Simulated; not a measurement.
# As2Mn2O7, r2SCAN: a self-consistent calculation at fixed positions

Program: an electronic-structure code (development build), plane waves with its own PAW datasets. The cell is strained, with displaced atoms. It was generated, and needn't be a real material.

## Input

Lengths are in Å, energies in eV and positions fractional. Keys for the starting density, mixing and convergence are left out.

```yaml
crystal:
  lattice:
    - [3.250994, 4.128258, 0.180276]
    - [3.40694, -4.248393, -0.029613]
    - [0.938934, -0.131072, -4.816043]
  atoms:
    - { symbol: As, position: [0.781927, 0.772078, 0.416268] }
    - { symbol: As, position: [0.219594, 0.226694, 0.577205] }
    - { symbol: Mn, position: [0.681322, 0.314921, 0.997745] }
    - { symbol: Mn, position: [0.294883, 0.698974, 0.997487] }
    - { symbol: O, position: [0.611502, 0.608958, 0.738408] }
    - { symbol: O, position: [0.404565, 0.395869, 0.277925] }
    - { symbol: O, position: [0.017559, 0.002626, 0.493121] }
    - { symbol: O, position: [0.599721, 0.923351, 0.253769] }
    - { symbol: O, position: [0.085314, 0.384302, 0.794174] }
    - { symbol: O, position: [0.381898, 0.069406, 0.770714] }
    - { symbol: O, position: [0.93753, 0.613348, 0.227265] }
kpoints:
  mp_grid: { grid: [4, 4, 4], shift: [0.5, 0.0, 0.5] }
magnetization:
  spin_polarized: false
scf:
  occupations: { method: gaussian, width: 0.0489 }
  lower_state_search: "off"
hamiltonian:
  pseudopotentials: { kind: paw }
  xc: r2scan
basis:
  ecutwfc: 500
```

## Result

- Free energy: -21507.6280 eV per cell, -1955.2389 eV per atom (its zero depends on the PAW datasets)
- Energy extrapolated to zero smearing: -21507.6135 eV per cell
- Valence electrons: 102
- k-points at the start of the run: 32
- Spin: not polarised

Electrons near each atom are the smooth valence density's integral over a sphere (radii in Å: As 1.40, Mn 1.40, O 0.95). The spheres may overlap, only waves up to 11 Å⁻¹ are summed, and the values aren't ionic charges.

| Atom | Electrons |
|---|---|
| As 1 | 17.18 |
| As 2 | 17.64 |
| Mn 3 | 14.19 |
| Mn 4 | 14.18 |
| O 5 | 5.75 |
| O 6 | 5.79 |
| O 7 | 6.20 |
| O 8 | 5.92 |
| O 9 | 5.80 |
| O 10 | 5.92 |
| O 11 | 5.84 |

Long-wave Fourier components of the smooth valence density, as its integral over the cell times exp(-iG·r), in electrons:

| h k l | d, Å | Re | Im |
|---|---|---|---|
| 0 1 0 | 5.232 | -7.20 | 0.62 |
| 1 0 0 | 5.096 | -6.18 | -2.07 |
| 0 0 1 | 4.832 | 0.04 | -0.39 |
| 1 -1 0 | 4.183 | 12.4 | -3.05 |
| 0 1 1 | 3.883 | -0.77 | 0.05 |
| 1 0 1 | 3.696 | 0.90 | -0.72 |
| 1 0 -1 | 3.343 | -27.8 | -0.23 |
| 0 1 -1 | 3.290 | -29.4 | 0.24 |
| 1 1 0 | 3.281 | -9.11 | -0.22 |
| 1 -1 -1 | 3.243 | -39.9 | -1.62 |
| 1 -1 1 | 3.088 | -40.0 | -1.03 |
| 1 1 1 | 2.955 | 45.2 | 0.67 |
| 0 2 0 | 2.616 | -19.3 | 1.12 |
| 1 -2 0 | 2.592 | 13.5 | 2.77 |

This state isn't known to be the ground state.
